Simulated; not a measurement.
# Ru2S4, LDA: a self-consistent calculation at fixed positions

Program: an electronic-structure code (development build), plane waves with its own PAW datasets. The cell is a known structure type with other elements put in, then strained and with its atoms displaced. It was generated, and needn't be a real material.

## Input

Lengths are in Å, energies in eV and positions fractional. Keys for the starting density, mixing and convergence are left out.

```yaml
crystal:
  lattice:
    - [5.577455, -0.000222, 0.000688]
    - [-0.000222, 5.580316, 0.001332]
    - [0.000456, 0.000884, 3.700568]
  atoms:
    - { symbol: Ru, position: [0.998945, 0.993604, 0.981703] }
    - { symbol: Ru, position: [0.499274, 0.495572, 0.512868] }
    - { symbol: S, position: [0.307689, 0.302538, 0.991998] }
    - { symbol: S, position: [0.203646, 0.787929, 0.510919] }
    - { symbol: S, position: [0.698887, 0.705538, 0.986488] }
    - { symbol: S, position: [0.801972, 0.194339, 0.498189] }
kpoints:
  mp_grid: { grid: [3, 3, 5], shift: [0.5, 0.5, 0.0] }
magnetization:
  spin_polarized: false
scf:
  occupations: { method: fermi_dirac }
  lower_state_search: "off"
hamiltonian:
  pseudopotentials: { kind: paw }
  xc: lda
basis:
  ecutwfc: 420
```

## Result

- Free energy: -14995.8637 eV per cell, -2499.3106 eV per atom (its zero depends on the PAW datasets)
- Energy extrapolated to zero smearing: -14995.7989 eV per cell
- Valence electrons: 56
- k-points at the start of the run: 23
- Spin: not polarised

Electrons near each atom are the smooth valence density's integral over a sphere (radii in Å: Ru 1.40, S 1.32). The spheres may overlap, only waves up to 11 Å⁻¹ are summed, and the values aren't ionic charges.

| Atom | Electrons |
|---|---|
| Ru 1 | 15.19 |
| Ru 2 | 15.26 |
| S 3 | 5.30 |
| S 4 | 5.30 |
| S 5 | 5.30 |
| S 6 | 5.29 |

Long-wave Fourier components of the smooth valence density, as its integral over the cell times exp(-iG·r), in electrons:

| h k l | d, Å | Re | Im |
|---|---|---|---|
| 0 1 0 | 5.580 | -0.10 | 0.39 |
| 1 0 0 | 5.577 | -0.29 | 0.04 |
| 1 -1 0 | 3.945 | 24.6 | -0.18 |
| 1 1 0 | 3.945 | 24.7 | 1.48 |
| 0 0 1 | 3.701 | -0.05 | 2.86 |
| 0 1 1 | 3.085 | 16.0 | 0.88 |
| 1 0 1 | 3.084 | 16.2 | 0.43 |
| 0 1 -1 | 3.083 | 16.6 | 0.36 |
| 1 0 -1 | 3.083 | 16.0 | -0.08 |
| 0 2 0 | 2.790 | 10.6 | 1.00 |
| 2 0 0 | 2.789 | 10.9 | 0.51 |
| 1 1 1 | 2.700 | -7.47 | 1.75 |
| 1 -1 -1 | 2.699 | 7.31 | -2.23 |
| 1 -1 1 | 2.699 | 7.58 | 1.58 |

This state isn't known to be the ground state.
